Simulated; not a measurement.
# InTlLi2O4, PBE: a self-consistent calculation at fixed positions

Program: an electronic-structure code (development build), plane waves with its own PAW datasets. The cell is a crystal's, with a point defect. It was generated, and needn't be a real material.

## Input

Lengths are in Å, energies in eV and positions fractional. Keys for the starting density, mixing and convergence are left out.

```yaml
crystal:
  lattice:
    - [0.006925, 4.37663, -0.00782]
    - [4.414349, 0.006925, 0.007137]
    - [2.203018, 2.200126, -4.723665]
  atoms:
    - { symbol: In, position: [0.998768, 0.981185, 0.986496] }
    - { symbol: Tl, position: [0.721534, 0.260466, 0.503062] }
    - { symbol: Li, position: [0.486978, 0.513205, 0.983757] }
    - { symbol: Li, position: [0.238297, 0.739554, 0.520279] }
    - { symbol: O, position: [0.235216, 0.210905, 0.522402] }
    - { symbol: O, position: [0.985841, 0.501581, 0.988997] }
    - { symbol: O, position: [0.524342, 0.003196, 0.994284] }
    - { symbol: O, position: [0.755181, 0.747041, 0.492028] }
kpoints:
  mp_grid: { grid: [5, 5, 4], shift: [0.0, 0.5, 0.5] }
magnetization:
  spin_polarized: false
scf:
  occupations: { method: fermi_dirac }
  lower_state_search: "off"
hamiltonian:
  pseudopotentials: { kind: paw }
  xc: pbe
basis:
  ecutwfc: 420
```

## Result

- Free energy: -19721.7572 eV per cell, -2465.2196 eV per atom (its zero depends on the PAW datasets)
- Energy extrapolated to zero smearing: -19721.7561 eV per cell
- Valence electrons: 56
- k-points at the start of the run: 50
- Spin: not polarised

Electrons near each atom are the smooth valence density's integral over a sphere (radii in Å: In 1.40, Tl 1.40, Li 1.40, O 0.95). The spheres may overlap, only waves up to 11 Å⁻¹ are summed, and the values aren't ionic charges.

| Atom | Electrons |
|---|---|
| In 1 | 11.62 |
| Tl 2 | 11.45 |
| Li 3 | 2.94 |
| Li 4 | 3.03 |
| O 5 | 5.67 |
| O 6 | 5.64 |
| O 7 | 5.65 |
| O 8 | 5.63 |

Long-wave Fourier components of the smooth valence density, as its integral over the cell times exp(-iG·r), in electrons:

| h k l | d, Å | Re | Im |
|---|---|---|---|
| 0 0 1 | 4.723 | 0.35 | 2.63 |
| 0 1 0 | 4.004 | 7.40 | -5.20 |
| 0 1 1 | 3.994 | 7.21 | 8.09 |
| 1 0 1 | 3.977 | 8.77 | -4.58 |
| 1 0 0 | 3.966 | 6.28 | 7.59 |
| 1 1 1 | 3.113 | 0.41 | 2.15 |
| 1 -1 0 | 3.103 | 0.70 | -3.09 |
| 1 1 2 | 2.599 | -0.51 | 1.46 |
| 1 -1 1 | 2.599 | -0.28 | 2.28 |
| 1 1 0 | 2.599 | -0.11 | 0.80 |
| 1 -1 -1 | 2.588 | -0.56 | 1.60 |
| 0 1 -1 | 2.567 | 3.77 | 4.39 |
| 1 0 2 | 2.560 | 2.48 | 5.90 |
| 0 1 2 | 2.560 | 3.63 | -2.69 |

This state isn't known to be the ground state.
